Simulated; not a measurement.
# TmMn2Ge2, PBE with spin-orbit coupling: a self-consistent calculation at fixed positions

Program: an electronic-structure code (development build), plane waves with its own PAW datasets. The cell is a known structure type with other elements put in, at an estimated volume. It was generated, and needn't be a real material.

## Input

Lengths are in Å, energies in eV and positions fractional. Keys for the starting density, mixing and convergence are left out.

```yaml
crystal:
  lattice:
    - [0.0, 4.182934, 0.0]
    - [4.182934, 0.0, 0.0]
    - [2.091467, 2.091467, -4.876274]
  atoms:
    - { symbol: Tm, position: [0.0, 0.0, 0.0], spin: 2, spin_axis: [0.36672, 0.36672, -0.85501] }
    - { symbol: Mn, position: [0.75, 0.25, 0.5], spin: 4.5, spin_axis: [0.36672, 0.36672, -0.85501] }
    - { symbol: Mn, position: [0.25, 0.75, 0.5], spin: 4.5, spin_axis: [0.36672, 0.36672, -0.85501] }
    - { symbol: Ge, position: [0.375, 0.375, 0.25] }
    - { symbol: Ge, position: [0.625, 0.625, 0.75] }
kpoints:
  mp_grid: { grid: [5, 5, 4], shift: [0.0, 0.0, 0.0] }
magnetization:
  noncollinear: true
  spin_orbit: true
scf:
  occupations: { method: fermi_dirac }
hamiltonian:
  pseudopotentials: { kind: paw_fr }
  xc: pbe
basis:
  ecutwfc: 420
```

## Result

- Free energy: -29316.6426 eV per cell, -5863.3285 eV per atom (its zero depends on the PAW datasets)
- Energy extrapolated to zero smearing: -29316.4877 eV per cell
- Valence electrons: 81
- k-points at the start of the run: 33
- Spin: spinor wavefunctions
- Total spin moment of the cell: about (2.8, 2.8, -3.2) μB

Electrons near each atom are the smooth valence density's integral over a sphere (radii in Å: Tm 1.40, Mn 1.40, Ge 1.40). The spheres may overlap, only waves up to 11 Å⁻¹ are summed, and the values aren't ionic charges. The spin moments are the program's own, under a smooth weight round each atom that overlaps its neighbours', so an atom can show some of a neighbour's spin and they needn't add up to the total.

| Atom | Electrons | Spin moment (x, y, z), μB |
|---|---|---|
| Tm 1 | 20.83 | 0.59, 0.59, -0.61 |
| Mn 2 | 14.71 | 1.04, 1.04, -1.25 |
| Mn 3 | 14.71 | 1.04, 1.04, -1.25 |
| Ge 4 | 13.43 | -0.01, -0.01, 0.01 |
| Ge 5 | 13.43 | -0.01, -0.01, 0.01 |

Long-wave Fourier components of the smooth valence density, as its integral over the cell times exp(-iG·r), in electrons:

| h k l | d, Å | Re | Im |
|---|---|---|---|
| 0 0 1 | 4.876 | -6.46 | 0.00 |
| 0 1 0 | 3.844 | 2.28 | 0.00 |
| 0 1 1 | 3.844 | 2.28 | 0.00 |
| 1 0 0 | 3.844 | 2.28 | 0.00 |
| 1 0 1 | 3.844 | 2.28 | 0.00 |
| 1 1 1 | 2.958 | 14.1 | 0.00 |
| 1 -1 0 | 2.958 | 14.1 | 0.00 |
| 0 1 2 | 2.567 | 26.7 | 0.00 |
| 0 1 -1 | 2.567 | 26.7 | 0.00 |
| 1 0 2 | 2.567 | 26.7 | 0.00 |
| 1 0 -1 | 2.567 | 26.7 | 0.00 |
| 1 1 0 | 2.529 | 32.5 | 0.00 |
| 1 1 2 | 2.529 | 32.5 | 0.00 |
| 1 -1 1 | 2.529 | 32.5 | 0.00 |

This state isn't known to be the ground state. An open f shell has many self-consistent states, and a run often ends in a higher one.
